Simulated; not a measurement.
# Fe4O8H4, PBE: a self-consistent calculation at fixed positions

Program: an electronic-structure code (development build), plane waves with its own PAW datasets. The cell is disordered. It was generated, and needn't be a real material.

## Input

Lengths are in Å, energies in eV and positions fractional. Keys for the starting density, mixing and convergence are left out.

```yaml
crystal:
  lattice:
    - [5.723293, 0.495666, 0.178455]
    - [0.414793, 5.234549, -0.847693]
    - [1.734056, 0.379121, 4.876348]
  atoms:
    - { symbol: Fe, position: [0.020055, 0.711372, 0.295882] }
    - { symbol: Fe, position: [0.255434, 0.228457, 0.016841] }
    - { symbol: Fe, position: [0.732022, 0.354669, 0.514366] }
    - { symbol: Fe, position: [0.285691, 0.969011, 0.538421] }
    - { symbol: O, position: [0.291869, 0.652451, 0.833863] }
    - { symbol: O, position: [0.838075, 0.317751, 0.027317] }
    - { symbol: O, position: [0.64954, 0.966512, 0.618542] }
    - { symbol: O, position: [0.466432, 0.561796, 0.330066] }
    - { symbol: O, position: [0.550519, 0.19264, 0.223905] }
    - { symbol: O, position: [0.534478, 0.50931, 0.967878] }
    - { symbol: O, position: [0.813684, 0.771349, 0.806042] }
    - { symbol: O, position: [0.103222, 0.516998, 0.662831] }
    - { symbol: H, position: [0.040137, 0.0802, 0.354701] }
    - { symbol: H, position: [0.630017, 0.7241, 0.44347] }
    - { symbol: H, position: [0.900708, 0.017802, 0.644587] }
    - { symbol: H, position: [0.550417, 0.742881, 0.77915] }
kpoints:
  mp_grid: { grid: [4, 4, 4], shift: [0.0, 0.5, 0.5] }
magnetization:
  spin_polarized: false
scf:
  occupations: { method: fermi_dirac }
  lower_state_search: "off"
hamiltonian:
  pseudopotentials: { kind: paw }
  xc: pbe
basis:
  ecutwfc: 420
```

## Result

- Free energy: -22487.4869 eV per cell, -1405.4679 eV per atom (its zero depends on the PAW datasets)
- Energy extrapolated to zero smearing: -22487.0526 eV per cell
- Valence electrons: 116
- k-points at the start of the run: 32
- Spin: not polarised

Electrons near each atom are the smooth valence density's integral over a sphere (radii in Å: Fe 1.40, O 0.95, H 0.66). The spheres may overlap, only waves up to 11 Å⁻¹ are summed, and the values aren't ionic charges.

| Atom | Electrons |
|---|---|
| Fe 1 | 15.14 |
| Fe 2 | 15.06 |
| Fe 3 | 15.24 |
| Fe 4 | 15.21 |
| O 5 | 5.41 |
| O 6 | 5.30 |
| O 7 | 5.52 |
| O 8 | 5.38 |
| O 9 | 5.35 |
| O 10 | 5.39 |
| O 11 | 5.35 |
| O 12 | 5.29 |
| H 13 | 0.61 |
| H 14 | 0.54 |
| H 15 | 0.51 |
| H 16 | 0.50 |

Long-wave Fourier components of the smooth valence density, as its integral over the cell times exp(-iG·r), in electrons:

| h k l | d, Å | Re | Im |
|---|---|---|---|
| 1 0 0 | 5.246 | -1.98 | -7.24 |
| 0 1 0 | 5.215 | -7.99 | -3.78 |
| 0 0 1 | 4.790 | -12.3 | -1.84 |
| 1 0 1 | 4.493 | -1.59 | -14.3 |
| 1 1 0 | 4.110 | 2.09 | 0.01 |
| 0 1 -1 | 3.759 | -6.24 | -15.6 |
| 1 1 1 | 3.493 | -2.42 | 2.68 |
| 1 -1 0 | 3.390 | -7.65 | -23.3 |
| 0 1 1 | 3.335 | -10.7 | -7.30 |
| 1 -1 1 | 3.321 | 10.3 | 13.7 |
| 1 0 -1 | 3.011 | 0.04 | -4.84 |
| 1 1 -1 | 2.845 | -20.0 | 11.3 |
| 2 0 1 | 2.793 | 1.60 | -15.8 |
| 2 0 0 | 2.623 | -16.7 | -1.88 |

This state isn't known to be the ground state.
